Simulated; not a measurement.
# K2LiAlF6, a composed functional: a self-consistent calculation at fixed positions

Program: an electronic-structure code (development build), plane waves with its own PAW datasets. The cell matches entry 6000427 of the Crystallography Open Database, at 1.041 times its volume per atom.

## Input

Lengths are in Å, energies in eV and positions fractional. Keys for the starting density, mixing and convergence are left out.

```yaml
crystal:
  lattice:
    - [0.0, 3.973325, 3.973325]
    - [3.973325, 0.0, 3.973325]
    - [3.973325, 3.973325, 0.0]
  atoms:
    - { symbol: K, position: [0.25, 0.25, 0.25] }
    - { symbol: K, position: [0.75, 0.75, 0.75] }
    - { symbol: Li, position: [0.5, 0.5, 0.5] }
    - { symbol: Al, position: [0.0, 0.0, 0.0] }
    - { symbol: F, position: [0.7689, 0.2311, 0.2311] }
    - { symbol: F, position: [0.2311, 0.7689, 0.2311] }
    - { symbol: F, position: [0.2311, 0.7689, 0.7689] }
    - { symbol: F, position: [0.7689, 0.2311, 0.7689] }
    - { symbol: F, position: [0.2311, 0.2311, 0.7689] }
    - { symbol: F, position: [0.7689, 0.7689, 0.2311] }
kpoints:
  mp_grid: { grid: [4, 4, 4], shift: [0.0, 0.0, 0.0] }
magnetization:
  spin_polarized: false
scf:
  occupations: { method: fermi_dirac }
  lower_state_search: "off"
hamiltonian:
  pseudopotentials: { kind: paw }
  xc:
    exchange: { pbe: { weight: 1.0, kappa: 0.46, mu: 0.2144 } }
    correlation: lyp
basis:
  ecutwfc: 420
```

## Result

- Free energy: -8658.3248 eV per cell, -865.8325 eV per atom (its zero depends on the PAW datasets)
- Energy extrapolated to zero smearing: -8658.3248 eV per cell
- Valence electrons: 66
- k-points at the start of the run: 8
- Spin: not polarised

Electrons near each atom are the smooth valence density's integral over a sphere (radii in Å: K 1.40, Li 1.40, Al 1.40, F 0.96). The spheres may overlap, only waves up to 11 Å⁻¹ are summed, and the values aren't ionic charges.

| Atom | Electrons |
|---|---|
| K 1 | 7.85 |
| K 2 | 7.85 |
| Li 3 | 2.92 |
| Al 4 | 4.29 |
| F 5 | 6.74 |
| F 6 | 6.74 |
| F 7 | 6.74 |
| F 8 | 6.74 |
| F 9 | 6.74 |
| F 10 | 6.74 |

Long-wave Fourier components of the smooth valence density, as its integral over the cell times exp(-iG·r), in electrons:

| h k l | d, Å | Re | Im |
|---|---|---|---|
| 0 1 0 | 4.588 | 3.57 | 0.00 |
| 1 0 0 | 4.588 | 3.57 | 0.00 |
| 0 0 1 | 4.588 | 3.57 | 0.00 |
| 1 1 1 | 4.588 | 3.57 | 0.00 |
| 1 1 0 | 3.973 | 3.27 | 0.00 |
| 0 1 1 | 3.973 | 3.27 | 0.00 |
| 1 0 1 | 3.973 | 3.27 | 0.00 |
| 1 -1 0 | 2.810 | 1.49 | 0.00 |
| 0 1 -1 | 2.810 | 1.49 | 0.00 |
| 1 0 -1 | 2.810 | 1.49 | 0.00 |
| 1 2 1 | 2.810 | 1.49 | 0.00 |
| 2 1 1 | 2.810 | 1.49 | 0.00 |
| 1 1 2 | 2.810 | 1.49 | 0.00 |
| 1 2 0 | 2.396 | -2.62 | 0.00 |

This state isn't known to be the ground state.
